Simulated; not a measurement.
# Ru8Eu8, PBE: a self-consistent calculation at fixed positions

Program: an electronic-structure code (development build), plane waves with its own PAW datasets. The cell is disordered. It was generated, and needn't be a real material.

## Input

Lengths are in Å, energies in eV and positions fractional. Keys for the starting density, mixing and convergence are left out.

```yaml
crystal:
  lattice:
    - [8.146774, 0.940081, -0.534674]
    - [-1.26328, 7.117718, -0.019434]
    - [-0.848703, -0.700937, 6.709647]
  atoms:
    - { symbol: Ru, position: [0.950003, 0.269455, 0.474744] }
    - { symbol: Ru, position: [0.340659, 0.305788, 0.618016] }
    - { symbol: Ru, position: [0.18698, 0.446685, 0.184347] }
    - { symbol: Ru, position: [0.882097, 0.30263, 0.085544] }
    - { symbol: Ru, position: [0.112714, 0.491035, 0.799573] }
    - { symbol: Ru, position: [0.947133, 0.667086, 0.081395] }
    - { symbol: Ru, position: [0.187757, 0.984622, 0.249088] }
    - { symbol: Ru, position: [0.383726, 0.910831, 0.770004] }
    - { symbol: Eu, position: [0.969678, 0.742081, 0.51189] }
    - { symbol: Eu, position: [0.706539, 0.027207, 0.612197] }
    - { symbol: Eu, position: [0.466772, 0.566356, 0.973888] }
    - { symbol: Eu, position: [0.461714, 0.666921, 0.443018] }
    - { symbol: Eu, position: [0.090251, 0.09316, 0.840611] }
    - { symbol: Eu, position: [0.746675, 0.467222, 0.71755] }
    - { symbol: Eu, position: [0.701509, 0.943968, 0.068889] }
    - { symbol: Eu, position: [0.483275, 0.235415, 0.261868] }
kpoints:
  mp_grid: { grid: [3, 3, 3], shift: [0.0, 0.0, 0.5] }
magnetization:
  spin_polarized: false
scf:
  occupations: { method: fermi_dirac }
  lower_state_search: "off"
hamiltonian:
  pseudopotentials: { kind: paw }
  xc: pbe
basis:
  ecutwfc: 420
```

## Result

- Free energy: -117101.8475 eV per cell, -7318.8655 eV per atom (its zero depends on the PAW datasets)
- Energy extrapolated to zero smearing: -117098.9377 eV per cell
- Valence electrons: 264
- k-points at the start of the run: 14
- Spin: not polarised

Electrons near each atom are the smooth valence density's integral over a sphere (radii in Å: Ru 1.40, Eu 1.40). The spheres may overlap, only waves up to 11 Å⁻¹ are summed, and the values aren't ionic charges.

| Atom | Electrons |
|---|---|
| Ru 1 | 14.92 |
| Ru 2 | 14.82 |
| Ru 3 | 15.02 |
| Ru 4 | 15.01 |
| Ru 5 | 15.05 |
| Ru 6 | 14.98 |
| Ru 7 | 14.69 |
| Ru 8 | 14.86 |
| Eu 9 | 14.82 |
| Eu 10 | 14.93 |
| Eu 11 | 14.91 |
| Eu 12 | 14.89 |
| Eu 13 | 14.89 |
| Eu 14 | 14.96 |
| Eu 15 | 14.88 |
| Eu 16 | 14.89 |

Long-wave Fourier components of the smooth valence density, as its integral over the cell times exp(-iG·r), in electrons:

| h k l | d, Å | Re | Im |
|---|---|---|---|
| 1 0 0 | 8.028 | 16.3 | -8.96 |
| 0 1 0 | 7.182 | -14.1 | -15.4 |
| 0 0 1 | 6.631 | 4.18 | 7.43 |
| 1 0 -1 | 5.723 | 13.0 | 2.38 |
| 1 -1 0 | 5.575 | -3.90 | 17.2 |
| 1 1 0 | 5.155 | -11.5 | -0.12 |
| 0 1 -1 | 5.125 | -5.06 | 6.72 |
| 1 0 1 | 4.663 | 4.44 | -2.72 |
| 0 1 1 | 4.653 | -9.16 | 3.29 |
| 1 1 -1 | 4.537 | -22.6 | -0.89 |
| 1 -1 -1 | 4.418 | 1.94 | 10.3 |
| 1 -1 1 | 4.131 | -7.57 | 3.96 |
| 2 0 0 | 4.014 | 18.7 | 13.5 |
| 2 0 -1 | 3.797 | -7.07 | -2.79 |

This state isn't known to be the ground state.
